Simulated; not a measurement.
# Na11Cl12, r2SCAN: a self-consistent calculation at fixed positions

Program: an electronic-structure code (development build), plane waves with its own PAW datasets. The cell is a crystal's, with a point defect. It was generated, and needn't be a real material.

## Input

Lengths are in Å, energies in eV and positions fractional. Keys for the starting density, mixing and convergence are left out.

```yaml
crystal:
  lattice:
    - [0.0, 5.64641357, 5.64641357]
    - [5.64641357, 0.0, 5.64641357]
    - [8.46962035, 8.46962035, 0.0]
  atoms:
    - { symbol: Na, position: [0.0, 0.0, 0.333333333] }
    - { symbol: Na, position: [0.0, 0.0, 0.666666667] }
    - { symbol: Na, position: [0.0, 0.5, 0.0] }
    - { symbol: Na, position: [0.0, 0.5, 0.333333333] }
    - { symbol: Na, position: [0.0, 0.5, 0.666666667] }
    - { symbol: Na, position: [0.5, 0.0, 0.0] }
    - { symbol: Na, position: [0.5, 0.0, 0.333333333] }
    - { symbol: Na, position: [0.5, 0.0, 0.666666667] }
    - { symbol: Na, position: [0.5, 0.5, 0.0] }
    - { symbol: Na, position: [0.5, 0.5, 0.333333333] }
    - { symbol: Na, position: [0.5, 0.5, 0.666666667] }
    - { symbol: Cl, position: [0.25, 0.25, 0.166666667] }
    - { symbol: Cl, position: [0.25, 0.25, 0.5] }
    - { symbol: Cl, position: [0.260341772, 0.260341772, 0.826438819], spin: 0.1667 }
    - { symbol: Cl, position: [0.260341772, 0.739658228, 0.173561181], spin: 0.1667 }
    - { symbol: Cl, position: [0.25, 0.75, 0.5] }
    - { symbol: Cl, position: [0.260341772, 0.739658228, 0.826438819], spin: 0.1667 }
    - { symbol: Cl, position: [0.739658228, 0.260341772, 0.173561181], spin: 0.1667 }
    - { symbol: Cl, position: [0.75, 0.25, 0.5] }
    - { symbol: Cl, position: [0.739658228, 0.260341772, 0.826438819], spin: 0.1667 }
    - { symbol: Cl, position: [0.739658228, 0.739658228, 0.173561181], spin: 0.1667 }
    - { symbol: Cl, position: [0.75, 0.75, 0.5] }
    - { symbol: Cl, position: [0.75, 0.75, 0.833333333] }
kpoints:
  mp_grid: { grid: [3, 3, 2], shift: [0.5, 0.5, 0.5] }
magnetization:
  spin_polarized: true
scf:
  occupations: { method: fermi_dirac, width: 0.0504 }
hamiltonian:
  pseudopotentials: { kind: paw }
  xc: r2scan
basis:
  ecutwfc: 500
```

## Result

- Free energy: -29421.7946 eV per cell, -1279.2085 eV per atom (its zero depends on the PAW datasets)
- Energy extrapolated to zero smearing: -29421.7391 eV per cell
- Valence electrons: 183
- k-points at the start of the run: 6
- Spin: collinear
- Total spin moment of the cell: about 0.8 μB

Electrons near each atom are the smooth valence density's integral over a sphere (radii in Å: Na 1.40, Cl 1.28). The spheres may overlap, only waves up to 11 Å⁻¹ are summed, and the values aren't ionic charges. The spin moments are the program's own, from other spheres that don't overlap.

| Atom | Electrons | Spin moment, μB |
|---|---|---|
| Na 1 | 8.24 | 0.00 |
| Na 2 | 8.24 | 0.00 |
| Na 3 | 8.24 | 0.00 |
| Na 4 | 8.24 | 0.00 |
| Na 5 | 8.24 | 0.00 |
| Na 6 | 8.24 | 0.00 |
| Na 7 | 8.24 | 0.00 |
| Na 8 | 8.24 | 0.00 |
| Na 9 | 8.24 | 0.00 |
| Na 10 | 8.30 | 0.00 |
| Na 11 | 8.30 | 0.00 |
| Cl 12 | 6.25 | 0.02 |
| Cl 13 | 6.25 | 0.02 |
| Cl 14 | 6.20 | 0.11 |
| Cl 15 | 6.20 | 0.11 |
| Cl 16 | 6.25 | 0.02 |
| Cl 17 | 6.20 | 0.11 |
| Cl 18 | 6.20 | 0.11 |
| Cl 19 | 6.25 | 0.02 |
| Cl 20 | 6.20 | 0.11 |
| Cl 21 | 6.20 | 0.11 |
| Cl 22 | 6.25 | 0.02 |
| Cl 23 | 6.25 | 0.02 |

Long-wave Fourier components of the smooth valence density, as its integral over the cell times exp(-iG·r), in electrons:

| h k l | d, Å | Re | Im |
|---|---|---|---|
| 0 0 1 | 9.780 | -10.1 | 0.00 |
| 1 1 1 | 6.915 | -10.1 | 0.00 |
| 0 1 0 | 6.520 | -10.5 | 0.00 |
| 1 0 0 | 6.520 | -10.5 | 0.00 |
| 0 1 1 | 6.520 | -8.98 | 0.00 |
| 1 0 1 | 6.520 | -8.98 | 0.00 |
| 1 1 0 | 5.646 | -7.78 | 0.00 |
| 1 1 2 | 5.646 | -10.1 | 0.00 |
| 0 0 2 | 4.890 | -10.1 | 0.00 |
| 0 1 -1 | 4.744 | -8.77 | 0.00 |
| 1 0 -1 | 4.744 | -8.77 | 0.00 |
| 0 1 2 | 4.744 | -6.90 | 0.00 |
| 1 0 2 | 4.744 | -6.90 | 0.00 |
| 1 -1 0 | 3.993 | -7.07 | 0.00 |

This state isn't known to be the ground state.
